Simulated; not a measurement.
# SrAs2Mn4, PBE: a self-consistent calculation at fixed positions

Program: an electronic-structure code (development build), plane waves with its own PAW datasets. The cell is a known structure type with other elements put in, at an estimated volume. It was generated, and needn't be a real material.

## Input

Lengths are in Å, energies in eV and positions fractional. Keys for the starting density, mixing and convergence are left out.

```yaml
crystal:
  lattice:
    - [2.114101, 3.661726, 0.0]
    - [-2.114101, 3.661726, 0.0]
    - [0.0, -2.44115, 7.864204]
  atoms:
    - { symbol: Sr, position: [0.0, 0.0, 0.0] }
    - { symbol: As, position: [0.2474, 0.2474, 0.7422] }
    - { symbol: As, position: [0.7526, 0.7526, 0.2578] }
    - { symbol: Mn, position: [0.1434, 0.1434, 0.4302] }
    - { symbol: Mn, position: [0.8566, 0.8566, 0.5698] }
    - { symbol: Mn, position: [0.4385, 0.4385, 0.3155] }
    - { symbol: Mn, position: [0.5615, 0.5615, 0.6845] }
kpoints:
  mp_grid: { grid: [5, 5, 3], shift: [0.5, 0.5, 0.5] }
magnetization:
  spin_polarized: false
scf:
  occupations: { method: fermi_dirac }
  lower_state_search: "off"
hamiltonian:
  pseudopotentials: { kind: paw }
  xc: pbe
basis:
  ecutwfc: 420
```

## Result

- Free energy: -28851.8320 eV per cell, -4121.6903 eV per atom (its zero depends on the PAW datasets)
- Energy extrapolated to zero smearing: -28851.6072 eV per cell
- Valence electrons: 100
- k-points at the start of the run: 24
- Spin: not polarised

Electrons near each atom are the smooth valence density's integral over a sphere (radii in Å: Sr 1.40, As 1.40, Mn 1.40). The spheres may overlap, only waves up to 11 Å⁻¹ are summed, and the values aren't ionic charges.

| Atom | Electrons |
|---|---|
| Sr 1 | 8.11 |
| As 2 | 14.32 |
| As 3 | 14.32 |
| Mn 4 | 14.56 |
| Mn 5 | 14.56 |
| Mn 6 | 14.59 |
| Mn 7 | 14.59 |

Long-wave Fourier components of the smooth valence density, as its integral over the cell times exp(-iG·r), in electrons:

| h k l | d, Å | Re | Im |
|---|---|---|---|
| 0 0 1 | 7.864 | -29.5 | 0.00 |
| 0 0 2 | 3.932 | -18.2 | 0.00 |
| 1 1 -1 | 3.618 | -1.08 | 0.00 |
| 0 1 0 | 3.618 | -1.08 | 0.00 |
| 1 0 0 | 3.618 | -1.08 | 0.00 |
| 0 1 -1 | 3.497 | -5.46 | 0.00 |
| 1 0 -1 | 3.497 | -5.46 | 0.00 |
| 1 1 0 | 3.497 | -5.46 | 0.00 |
| 0 1 1 | 3.111 | 6.83 | 0.00 |
| 1 0 1 | 3.111 | 6.83 | 0.00 |
| 1 1 -2 | 3.111 | 6.84 | 0.00 |
| 0 1 -2 | 2.893 | 9.01 | 0.00 |
| 1 0 -2 | 2.893 | 9.01 | 0.00 |
| 1 1 1 | 2.893 | 9.01 | 0.00 |

This state isn't known to be the ground state.
